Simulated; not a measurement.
# Au2ScGe2, a composed functional +U: a self-consistent calculation at fixed positions

Program: an electronic-structure code (development build), plane waves with its own PAW datasets. The cell is a known structure type with other elements put in, then strained and with its atoms displaced. It was generated, and needn't be a real material.

## Input

Lengths are in Å, energies in eV and positions fractional. Keys for the starting density, mixing and convergence are left out.

```yaml
crystal:
  lattice:
    - [0.002286, 4.153745, 0.001441]
    - [4.151305, 0.002286, 0.009496]
    - [2.065766, 2.076341, -4.813057]
  atoms:
    - { symbol: Au, position: [0.783954, 0.283945, 0.475594] }
    - { symbol: Au, position: [0.272773, 0.706122, 0.492472] }
    - { symbol: Sc, position: [0.020387, 0.013123, 0.964878] }
    - { symbol: Ge, position: [0.392753, 0.36063, 0.229854] }
    - { symbol: Ge, position: [0.585965, 0.638926, 0.786084] }
kpoints:
  mp_grid: { grid: [5, 5, 4], shift: [0.0, 0.5, 0.0] }
magnetization:
  spin_polarized: false
scf:
  occupations: { method: fermi_dirac }
  lower_state_search: "off"
hamiltonian:
  pseudopotentials: { kind: paw }
  xc: { exchange: r2scan, correlation: pbesol }
  hubbard:
    projectors: all-electron-ortho-atomic
    sites: [{ species: Sc, l: d, u_eff: 6.34 }]
basis:
  ecutwfc: 500
```

## Result

- Free energy: -37111.0711 eV per cell, -7422.2142 eV per atom (its zero depends on the PAW datasets)
- Energy extrapolated to zero smearing: -37111.0503 eV per cell
- Valence electrons: 77
- k-points at the start of the run: 51
- Spin: not polarised

Electrons near each atom are the smooth valence density's integral over a sphere (radii in Å: Au 1.40, Sc 1.40, Ge 1.40). The spheres may overlap, only waves up to 11 Å⁻¹ are summed, and the values aren't ionic charges.

| Atom | Electrons |
|---|---|
| Au 1 | 18.34 |
| Au 2 | 18.35 |
| Sc 3 | 9.23 |
| Ge 4 | 13.94 |
| Ge 5 | 13.71 |

Eigenvalues of the Hubbard occupation matrices (for one spin):

- Sc 3 3d: 0.07 0.08 0.12 0.19 0.28

Long-wave Fourier components of the smooth valence density, as its integral over the cell times exp(-iG·r), in electrons:

| h k l | d, Å | Re | Im |
|---|---|---|---|
| 0 0 1 | 4.819 | -18.6 | -1.48 |
| 0 1 0 | 3.819 | -13.5 | -0.82 |
| 1 0 0 | 3.816 | -9.73 | -2.31 |
| 1 0 1 | 3.813 | -7.68 | 0.37 |
| 0 1 1 | 3.806 | -6.50 | 2.64 |
| 1 1 1 | 2.938 | 2.69 | 1.47 |
| 1 -1 0 | 2.935 | 2.42 | 5.67 |
| 0 1 -1 | 2.546 | 22.1 | -1.40 |
| 1 0 -1 | 2.542 | 10.4 | -0.50 |
| 1 0 2 | 2.540 | 13.6 | 1.26 |
| 0 1 2 | 2.535 | 8.01 | 0.68 |
| 1 1 0 | 2.513 | 25.3 | -3.76 |
| 1 -1 1 | 2.510 | 22.3 | -1.19 |
| 1 1 2 | 2.504 | 28.9 | 2.10 |

This state isn't known to be the ground state.
